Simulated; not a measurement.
# F2Ba2O2Au, HSE06: a self-consistent calculation at fixed positions

Program: an electronic-structure code (development build), plane waves with its own PAW datasets. The cell is a known structure type with other elements put in, then strained and with its atoms displaced. It was generated, and needn't be a real material.

## Input

Lengths are in Å, energies in eV and positions fractional. Keys for the starting density, mixing and convergence are left out.

```yaml
crystal:
  lattice:
    - [-0.009794, 4.20413, 0.025682]
    - [4.226816, -0.009794, -0.015692]
    - [2.135132, 2.053599, -7.129337]
  atoms:
    - { symbol: F, position: [0.766843, 0.259164, 0.522431] }
    - { symbol: F, position: [0.20451, 0.7103, 0.492877] }
    - { symbol: Ba, position: [0.413477, 0.357719, 0.300694] }
    - { symbol: Ba, position: [0.664757, 0.682105, 0.698253] }
    - { symbol: O, position: [0.476642, 0.98327, 0.98535] }
    - { symbol: O, position: [0.993772, 0.520861, 0.031271] }
    - { symbol: Au, position: [0.036544, 0.043208, 0.962923] }
kpoints:
  mp_grid: { grid: [3, 3, 2], shift: [0, 0, 0] }
magnetization:
  spin_polarized: false
scf:
  occupations: { method: fermi_dirac }
hamiltonian:
  pseudopotentials: { kind: paw }
  xc: hse06
basis:
  ecutwfc: 420
```

## Result

The hybrid ran on the mesh above. Its free energy and density were then corrected to a 5×5×3 mesh, by adding the change that a PBE run showed between the two meshes.

- Free energy: -27816.3359 eV per cell, -3973.7623 eV per atom (its zero depends on the PAW datasets)
- Valence electrons: 65
- k-points at the start of the run: 10
- Spin: not polarised

Electrons near each atom are the smooth valence density's integral over a sphere (radii in Å: F 0.96, Ba 1.40, O 0.95, Au 1.40). The spheres may overlap, only waves up to 11 Å⁻¹ are summed, and the values aren't ionic charges.

| Atom | Electrons |
|---|---|
| F 1 | 6.79 |
| F 2 | 6.79 |
| Ba 3 | 7.39 |
| Ba 4 | 7.42 |
| O 5 | 5.66 |
| O 6 | 5.58 |
| Au 7 | 18.05 |

Long-wave Fourier components of the smooth valence density, as its integral over the cell times exp(-iG·r), in electrons:

| h k l | d, Å | Re | Im |
|---|---|---|---|
| 0 0 1 | 7.134 | 9.90 | 4.06 |
| 0 1 1 | 4.061 | 10.7 | 3.20 |
| 1 0 0 | 4.046 | 9.10 | -1.76 |
| 0 1 0 | 4.045 | 6.28 | -2.17 |
| 1 0 1 | 4.019 | 6.08 | -0.98 |
| 0 0 2 | 3.567 | 25.8 | 3.78 |
| 0 1 2 | 3.171 | 15.6 | 5.27 |
| 1 0 -1 | 3.169 | 16.3 | -6.43 |
| 0 1 -1 | 3.148 | 18.6 | -7.01 |
| 1 0 2 | 3.131 | 23.1 | -1.99 |
| 1 -1 0 | 2.987 | -1.81 | -1.16 |
| 1 1 1 | 2.974 | -0.97 | -7.12 |
| 1 -1 -1 | 2.769 | 12.6 | -2.87 |
| 1 1 0 | 2.748 | 9.62 | -3.55 |

This state isn't known to be the ground state.
